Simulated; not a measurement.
# In2S4Cs4, a composed functional: a self-consistent calculation at fixed positions

Program: an electronic-structure code (development build), plane waves with its own PAW datasets. The cell is a known structure type with other elements put in, at an estimated volume. It was generated, and needn't be a real material.

## Input

Lengths are in Å, energies in eV and positions fractional. Keys for the starting density, mixing and convergence are left out.

```yaml
crystal:
  lattice:
    - [0.0, 0.0, 6.648237]
    - [7.866148, 0.0, 0.0]
    - [3.933074, 7.142139, -3.324119]
  atoms:
    - { symbol: In, position: [0.25, 0.0, 0.0] }
    - { symbol: In, position: [0.75, 0.0, 0.0] }
    - { symbol: S, position: [0.9047, 0.2732, 0.8094] }
    - { symbol: S, position: [0.0953, 0.7268, 0.1906] }
    - { symbol: S, position: [0.5953, 0.0826, 0.1906] }
    - { symbol: S, position: [0.4047, 0.9174, 0.8094] }
    - { symbol: Cs, position: [0.1504, 0.1924, 0.3008] }
    - { symbol: Cs, position: [0.8496, 0.8076, 0.6992] }
    - { symbol: Cs, position: [0.3496, 0.4932, 0.6992] }
    - { symbol: Cs, position: [0.6504, 0.5068, 0.3008] }
kpoints:
  mp_grid: { grid: [3, 3, 3], shift: [0.0, 0.0, 0.0] }
magnetization:
  spin_polarized: false
scf:
  occupations: { method: cold, width: 0.0238 }
  lower_state_search: "off"
hamiltonian:
  pseudopotentials: { kind: paw }
  xc:
    exchange: { pbe: { weight: 1.0, kappa: 0.703, mu: 0.1483 } }
    correlation: pbesol
basis:
  ecutwfc: 420
```

## Result

- Free energy: -37098.5290 eV per cell, -3709.8529 eV per atom (its zero depends on the PAW datasets)
- Energy extrapolated to zero smearing: -37098.5285 eV per cell
- Valence electrons: 86
- k-points at the start of the run: 8
- Spin: not polarised

Electrons near each atom are the smooth valence density's integral over a sphere (radii in Å: In 1.40, S 1.32, Cs 1.40). The spheres may overlap, only waves up to 11 Å⁻¹ are summed, and the values aren't ionic charges.

| Atom | Electrons |
|---|---|
| In 1 | 11.56 |
| In 2 | 11.56 |
| S 3 | 5.26 |
| S 4 | 5.26 |
| S 5 | 5.26 |
| S 6 | 5.26 |
| Cs 7 | 6.68 |
| Cs 8 | 6.68 |
| Cs 9 | 6.68 |
| Cs 10 | 6.68 |

Long-wave Fourier components of the smooth valence density, as its integral over the cell times exp(-iG·r), in electrons:

| h k l | d, Å | Re | Im |
|---|---|---|---|
| 0 0 1 | 7.142 | 21.9 | 0.00 |
| 0 1 0 | 6.890 | 21.5 | 0.00 |
| 0 1 1 | 6.890 | 21.5 | 0.00 |
| 1 1 1 | 4.138 | -1.74 | 0.00 |
| 1 1 -1 | 4.138 | 1.74 | 0.00 |
| 1 -1 0 | 4.138 | 1.74 | 0.00 |
| 1 -1 -2 | 4.138 | -1.74 | 0.00 |
| 0 1 2 | 4.073 | 27.0 | 0.00 |
| 0 1 -1 | 4.073 | 27.0 | 0.00 |
| 0 2 1 | 3.933 | 1.48 | 0.00 |
| 0 0 2 | 3.571 | -5.93 | 0.00 |
| 0 2 0 | 3.445 | 15.6 | 0.00 |
| 0 2 2 | 3.445 | 15.6 | 0.00 |
| 2 0 -1 | 3.324 | 10.6 | 0.00 |

This state isn't known to be the ground state.
